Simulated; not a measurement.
# Sc4Si8Rh4, revPBE: a self-consistent calculation at fixed positions

Program: an electronic-structure code (development build), plane waves with its own PAW datasets. The cell is disordered. It was generated, and needn't be a real material.

## Input

Lengths are in Å, energies in eV and positions fractional. Keys for the starting density, mixing and convergence are left out.

```yaml
crystal:
  lattice:
    - [5.805767, -0.396292, 0.33478]
    - [0.046614, 6.54367, -1.107776]
    - [1.002126, -0.21228, 7.154228]
  atoms:
    - { symbol: Sc, position: [0.542609, 0.273469, 0.961143] }
    - { symbol: Sc, position: [0.670155, 0.663325, 0.359573] }
    - { symbol: Sc, position: [0.208355, 0.672278, 0.710421] }
    - { symbol: Sc, position: [0.121403, 0.535929, 0.093006] }
    - { symbol: Si, position: [0.892109, 0.885, 0.619636] }
    - { symbol: Si, position: [0.287797, 0.42373, 0.372214] }
    - { symbol: Si, position: [0.248977, 0.800803, 0.380835] }
    - { symbol: Si, position: [0.902186, 0.331109, 0.383164] }
    - { symbol: Rh, position: [0.44679, 0.859865, 0.008056] }
    - { symbol: Rh, position: [0.944183, 0.937206, 0.13366] }
    - { symbol: Rh, position: [0.550081, 0.130004, 0.305884] }
    - { symbol: Rh, position: [0.124078, 0.114106, 0.832274] }
    - { symbol: Si, position: [0.904857, 0.357077, 0.702488] }
    - { symbol: Si, position: [0.142012, 0.132403, 0.484191] }
    - { symbol: Si, position: [0.784725, 0.634525, 0.932955] }
    - { symbol: Si, position: [0.513739, 0.980916, 0.658209] }
kpoints:
  mp_grid: { grid: [3, 3, 3], shift: [0.5, 0.0, 0.0] }
magnetization:
  spin_polarized: false
scf:
  occupations: { method: fermi_dirac }
  lower_state_search: "off"
hamiltonian:
  pseudopotentials: { kind: paw }
  xc: revpbe
basis:
  ecutwfc: 420
```

## Result

- Free energy: -39294.4657 eV per cell, -2455.9041 eV per atom (its zero depends on the PAW datasets)
- Energy extrapolated to zero smearing: -39294.2882 eV per cell
- Valence electrons: 144
- k-points at the start of the run: 14
- Spin: not polarised

Electrons near each atom are the smooth valence density's integral over a sphere (radii in Å: Sc 1.40, Si 1.40, Rh 1.40). The spheres may overlap, only waves up to 11 Å⁻¹ are summed, and the values aren't ionic charges.

| Atom | Electrons |
|---|---|
| Sc 1 | 9.63 |
| Sc 2 | 9.72 |
| Sc 3 | 9.87 |
| Sc 4 | 9.77 |
| Si 5 | 3.69 |
| Si 6 | 3.90 |
| Si 7 | 3.68 |
| Si 8 | 3.82 |
| Rh 9 | 16.21 |
| Rh 10 | 16.17 |
| Rh 11 | 16.38 |
| Rh 12 | 16.37 |
| Si 13 | 3.86 |
| Si 14 | 4.16 |
| Si 15 | 3.64 |
| Si 16 | 3.54 |

Long-wave Fourier components of the smooth valence density, as its integral over the cell times exp(-iG·r), in electrons:

| h k l | d, Å | Re | Im |
|---|---|---|---|
| 0 0 1 | 6.965 | 25.0 | -12.2 |
| 0 1 0 | 6.508 | 26.0 | 4.63 |
| 1 0 0 | 5.712 | -2.07 | -10.1 |
| 0 1 -1 | 5.261 | 8.49 | 7.02 |
| 1 0 1 | 4.889 | 21.4 | 4.07 |
| 0 1 1 | 4.372 | 14.7 | 0.18 |
| 1 -1 0 | 4.364 | -5.50 | -2.43 |
| 1 -1 1 | 4.242 | -2.64 | 3.20 |
| 1 1 0 | 4.225 | -1.25 | 4.02 |
| 1 0 -1 | 4.059 | -17.3 | -19.7 |
| 1 1 1 | 3.644 | 22.4 | 6.54 |
| 1 1 -1 | 3.581 | -16.0 | -8.22 |
| 0 0 2 | 3.483 | -2.28 | 7.52 |
| 0 1 -2 | 3.336 | -23.4 | 6.49 |

This state isn't known to be the ground state.
